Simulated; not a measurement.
# S8B4Ba2, PBE: a self-consistent calculation at fixed positions

Program: an electronic-structure code (development build), plane waves with its own PAW datasets. The cell is disordered. It was generated, and needn't be a real material.

## Input

Lengths are in Å, energies in eV and positions fractional. Keys for the starting density, mixing and convergence are left out.

```yaml
crystal:
  lattice:
    - [7.433542, 0.310051, 0.997059]
    - [0.801808, 6.656775, 1.004723]
    - [-0.053309, -0.434146, 6.020525]
  atoms:
    - { symbol: S, position: [0.200377, 0.115864, 0.323306] }
    - { symbol: S, position: [0.051046, 0.810932, 0.408807] }
    - { symbol: B, position: [0.345883, 0.094757, 0.944677] }
    - { symbol: B, position: [0.260287, 0.647556, 0.122547] }
    - { symbol: B, position: [0.763716, 0.928953, 0.231585] }
    - { symbol: B, position: [0.060241, 0.171379, 0.753857] }
    - { symbol: S, position: [0.808672, 0.106705, 0.538309] }
    - { symbol: S, position: [0.117062, 0.386209, 0.023556] }
    - { symbol: Ba, position: [0.41453, 0.413657, 0.548535] }
    - { symbol: Ba, position: [0.767623, 0.676058, 0.820379] }
    - { symbol: S, position: [0.468616, 0.837518, 0.238199] }
    - { symbol: S, position: [0.231642, 0.838689, 0.774839] }
    - { symbol: S, position: [0.85608, 0.495733, 0.323232] }
    - { symbol: S, position: [0.751704, 0.195572, 0.944093] }
kpoints:
  mp_grid: { grid: [3, 3, 3], shift: [0.0, 0.5, 0.0] }
magnetization:
  spin_polarized: false
scf:
  occupations: { method: fermi_dirac }
  lower_state_search: "off"
hamiltonian:
  pseudopotentials: { kind: paw }
  xc: pbe
basis:
  ecutwfc: 420
```

## Result

- Free energy: -19730.7999 eV per cell, -1409.3429 eV per atom (its zero depends on the PAW datasets)
- Energy extrapolated to zero smearing: -19730.6775 eV per cell
- Valence electrons: 80
- k-points at the start of the run: 14
- Spin: not polarised

Electrons near each atom are the smooth valence density's integral over a sphere (radii in Å: S 1.32, B 1.15, Ba 1.40). The spheres may overlap, only waves up to 11 Å⁻¹ are summed, and the values aren't ionic charges.

| Atom | Electrons |
|---|---|
| S 1 | 5.13 |
| S 2 | 5.11 |
| B 3 | 2.16 |
| B 4 | 2.19 |
| B 5 | 2.13 |
| B 6 | 2.14 |
| S 7 | 5.15 |
| S 8 | 5.16 |
| Ba 9 | 7.33 |
| Ba 10 | 7.34 |
| S 11 | 5.13 |
| S 12 | 5.13 |
| S 13 | 5.07 |
| S 14 | 5.09 |

Long-wave Fourier components of the smooth valence density, as the integral over the cell of the density times exp(-iG·r), in electrons:

| h k l | d, Å | Re | Im |
|---|---|---|---|
| 1 0 0 | 7.343 | 6.09 | -1.26 |
| 0 1 0 | 6.662 | 1.77 | 0.93 |
| 0 0 1 | 5.983 | -2.12 | -1.49 |
| 1 1 0 | 5.413 | 0.68 | -2.90 |
| 1 0 1 | 4.908 | -2.99 | 0.06 |
| 0 1 1 | 4.581 | 0.90 | -1.03 |
| 1 -1 0 | 4.563 | 1.11 | -0.38 |
| 1 0 -1 | 4.408 | 3.33 | 1.21 |
| 0 1 -1 | 4.332 | -2.17 | 1.45 |
| 1 1 1 | 4.292 | -11.5 | -0.89 |
| 1 1 -1 | 3.784 | -5.37 | -9.50 |
| 1 -1 1 | 3.681 | -4.88 | 7.88 |
| 2 0 0 | 3.672 | -11.7 | 4.99 |
| 1 -1 -1 | 3.578 | -8.88 | 0.61 |

This state isn't known to be the ground state.
